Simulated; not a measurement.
# Sr2Ni2N4, r2SCAN: a self-consistent calculation at fixed positions

Program: an electronic-structure code (development build), plane waves with its own PAW datasets. The cell is a known structure type with other elements put in, at an estimated volume. It was generated, and needn't be a real material.

## Input

Lengths are in Å, energies in eV and positions fractional. Keys for the starting density, mixing and convergence are left out.

```yaml
crystal:
  lattice:
    - [3.607496, 0.0, 0.0]
    - [1.803748, -8.241532, 0.0]
    - [0.0, 0.0, -3.943968]
  atoms:
    - { symbol: Sr, position: [0.331, 0.338, 0.75] }
    - { symbol: Sr, position: [0.669, 0.662, 0.25] }
    - { symbol: Ni, position: [0.061, 0.878, 0.75] }
    - { symbol: Ni, position: [0.939, 0.122, 0.25] }
    - { symbol: "N", position: [0.945, 0.11, 0.75] }
    - { symbol: "N", position: [0.055, 0.89, 0.25] }
    - { symbol: "N", position: [0.181, 0.638, 0.75] }
    - { symbol: "N", position: [0.819, 0.362, 0.25] }
kpoints:
  mp_grid: { grid: [5, 3, 5], shift: [0.0, 0.0, 0.5] }
magnetization:
  spin_polarized: false
scf:
  occupations: { method: fermi_dirac }
  lower_state_search: "off"
hamiltonian:
  pseudopotentials: { kind: paw }
  xc: r2scan
basis:
  ecutwfc: 500
```

## Result

- Free energy: -20339.5461 eV per cell, -2542.4433 eV per atom (its zero depends on the PAW datasets)
- Energy extrapolated to zero smearing: -20339.4190 eV per cell
- Valence electrons: 76
- k-points at the start of the run: 24
- Spin: not polarised

Electrons near each atom are the smooth valence density's integral over a sphere (radii in Å: Sr 1.40, Ni 1.38, N 1.02). The spheres may overlap, only waves up to 11 Å⁻¹ are summed, and the values aren't ionic charges.

| Atom | Electrons |
|---|---|
| Sr 1 | 8.20 |
| Sr 2 | 8.20 |
| Ni 3 | 18.10 |
| Ni 4 | 18.10 |
| N 5 | 4.75 |
| N 6 | 4.75 |
| N 7 | 4.66 |
| N 8 | 4.66 |

Long-wave Fourier components of the smooth valence density, as its integral over the cell times exp(-iG·r), in electrons:

| h k l | d, Å | Re | Im |
|---|---|---|---|
| 0 1 0 | 8.242 | 16.6 | 0.00 |
| 0 2 0 | 4.121 | -4.35 | 0.00 |
| 0 1 1 | 3.558 | -11.6 | 0.00 |
| 0 1 -1 | 3.558 | 11.6 | 0.00 |
| 1 0 0 | 3.524 | 31.7 | 0.00 |
| 1 1 0 | 3.524 | 31.7 | 0.00 |
| 1 -1 0 | 3.016 | 17.2 | 0.00 |
| 1 2 0 | 3.016 | 17.2 | 0.00 |
| 0 2 1 | 2.849 | -21.3 | 0.00 |
| 0 2 -1 | 2.849 | 21.3 | 0.00 |
| 0 3 0 | 2.747 | -6.42 | 0.00 |
| 1 0 1 | 2.628 | 19.7 | 0.00 |
| 1 0 -1 | 2.628 | -19.7 | 0.00 |
| 1 1 1 | 2.628 | -19.7 | 0.00 |

This state isn't known to be the ground state.
